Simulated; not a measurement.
# Yb2Pt6, PBE: a self-consistent calculation at fixed positions

Program: an electronic-structure code (development build), plane waves with its own PAW datasets. The cell matches entry 1522642 of the Crystallography Open Database, at 0.982 times its volume per atom.

## Input

Lengths are in Å, energies in eV and positions fractional. Keys for the starting density, mixing and convergence are left out.

```yaml
crystal:
  lattice:
    - [4.05575758, 4.05575758, 0.0]
    - [0.0, 4.05575758, 4.05575758]
    - [4.05575758, 0.0, 4.05575758]
  atoms:
    - { symbol: Yb, position: [0.0, 0.0, 0.0], spin: 1.0 }
    - { symbol: Yb, position: [0.5, 0.5, 0.5], spin: 1.0 }
    - { symbol: Pt, position: [0.0, 0.5, 0.0] }
    - { symbol: Pt, position: [0.5, 0.0, 0.5] }
    - { symbol: Pt, position: [0.0, 0.0, 0.5] }
    - { symbol: Pt, position: [0.5, 0.5, 0.0] }
    - { symbol: Pt, position: [0.0, 0.5, 0.5] }
    - { symbol: Pt, position: [0.5, 0.0, 0.0] }
kpoints:
  mp_grid: { grid: [4, 4, 4], shift: [0.0, 0.0, 0.0] }
magnetization:
  spin_polarized: true
scf:
  occupations: { method: fermi_dirac }
hamiltonian:
  pseudopotentials: { kind: paw }
  xc: pbe
basis:
  ecutwfc: 420
```

## Result

- Free energy: -102734.3519 eV per cell, -12841.7940 eV per atom (its zero depends on the PAW datasets)
- Energy extrapolated to zero smearing: -102734.0919 eV per cell
- Valence electrons: 156
- k-points at the start of the run: 8
- Spin: collinear
- Total spin moment of the cell: about 1.1 μB

Electrons near each atom are the smooth valence density's integral over a sphere (radii in Å: Yb 1.40, Pt 1.40). The spheres may overlap, only waves up to 11 Å⁻¹ are summed, and the values aren't ionic charges. The spin moments are the program's own, from other spheres that don't overlap.

| Atom | Electrons | Spin moment, μB |
|---|---|---|
| Yb 1 | 22.35 | 0.50 |
| Yb 2 | 22.35 | 0.50 |
| Pt 3 | 17.03 | 0.02 |
| Pt 4 | 17.03 | 0.02 |
| Pt 5 | 17.03 | 0.02 |
| Pt 6 | 17.03 | 0.02 |
| Pt 7 | 17.03 | 0.02 |
| Pt 8 | 17.03 | 0.02 |

Long-wave Fourier components of the smooth valence density, as its integral over the cell times exp(-iG·r), in electrons:

| h k l | d, Å | Re | Im |
|---|---|---|---|
| 0 1 1 | 4.056 | 11.1 | 0.00 |
| 1 0 1 | 4.056 | 11.1 | 0.00 |
| 1 1 0 | 4.056 | 11.1 | 0.00 |
| 0 1 -1 | 2.868 | 11.1 | 0.00 |
| 1 0 -1 | 2.868 | 11.1 | 0.00 |
| 1 1 2 | 2.868 | 11.1 | 0.00 |
| 1 2 1 | 2.868 | 11.1 | 0.00 |
| 1 -1 0 | 2.868 | 11.1 | 0.00 |
| 2 1 1 | 2.868 | 11.1 | 0.00 |
| 0 0 2 | 2.342 | 76.3 | 0.00 |
| 0 2 0 | 2.342 | 76.3 | 0.00 |
| 2 0 0 | 2.342 | 76.3 | 0.00 |
| 2 2 2 | 2.342 | 76.3 | 0.00 |
| 0 2 2 | 2.028 | 63.1 | 0.00 |

This state isn't known to be the ground state.
